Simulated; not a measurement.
# CaO, a composed functional: a self-consistent calculation at fixed positions

Program: an electronic-structure code (development build), plane waves with its own PAW datasets. The cell matches entry 9006717 of the Crystallography Open Database, at 0.974 times its volume per atom.

## Input

Lengths are in Å, energies in eV and positions fractional. Keys for the starting density, mixing and convergence are left out.

```yaml
crystal:
  lattice:
    - [0.0, 2.40683717, 2.40683717]
    - [2.40683717, 0.0, 2.40683717]
    - [2.40683717, 2.40683717, 0.0]
  atoms:
    - { symbol: Ca, position: [0.0, 0.0, 0.0] }
    - { symbol: O, position: [0.5, 0.5, 0.5] }
kpoints:
  mp_grid: { grid: [6, 6, 6], shift: [0.0, 0.0, 0.0] }
magnetization:
  spin_polarized: false
scf:
  occupations: { method: fermi_dirac }
  lower_state_search: "off"
hamiltonian:
  pseudopotentials: { kind: paw }
  xc:
    exchange: { pbe: { weight: 1.0, kappa: 1.083, mu: 0.1014 } }
    correlation: pbe
basis:
  ecutwfc: 420
```

## Result

- Free energy: -2345.5894 eV per cell, -1172.7947 eV per atom (its zero depends on the PAW datasets)
- Energy extrapolated to zero smearing: -2345.5894 eV per cell
- Valence electrons: 16
- k-points at the start of the run: 16
- Spin: not polarised

Electrons near each atom are the smooth valence density's integral over a sphere (radii in Å: Ca 1.40, O 0.95). The spheres may overlap, only waves up to 11 Å⁻¹ are summed, and the values aren't ionic charges.

| Atom | Electrons |
|---|---|
| Ca 1 | 8.67 |
| O 2 | 5.63 |

Long-wave Fourier components of the smooth valence density, as its integral over the cell times exp(-iG·r), in electrons:

| h k l | d, Å | Re | Im |
|---|---|---|---|
| 0 0 1 | 2.779 | 0.98 | 0.00 |
| 0 1 0 | 2.779 | 0.98 | 0.00 |
| 1 0 0 | 2.779 | 0.98 | 0.00 |
| 1 1 1 | 2.779 | 0.98 | 0.00 |
| 0 1 1 | 2.407 | 8.38 | 0.00 |
| 1 0 1 | 2.407 | 8.38 | 0.00 |
| 1 1 0 | 2.407 | 8.38 | 0.00 |
| 0 1 -1 | 1.702 | 4.92 | 0.00 |
| 1 0 -1 | 1.702 | 4.92 | 0.00 |
| 1 1 2 | 1.702 | 4.92 | 0.00 |
| 1 -1 0 | 1.702 | 4.92 | 0.00 |
| 1 2 1 | 1.702 | 4.92 | 0.00 |
| 2 1 1 | 1.702 | 4.92 | 0.00 |
| 0 1 2 | 1.451 | 0.23 | 0.00 |

This state isn't known to be the ground state.
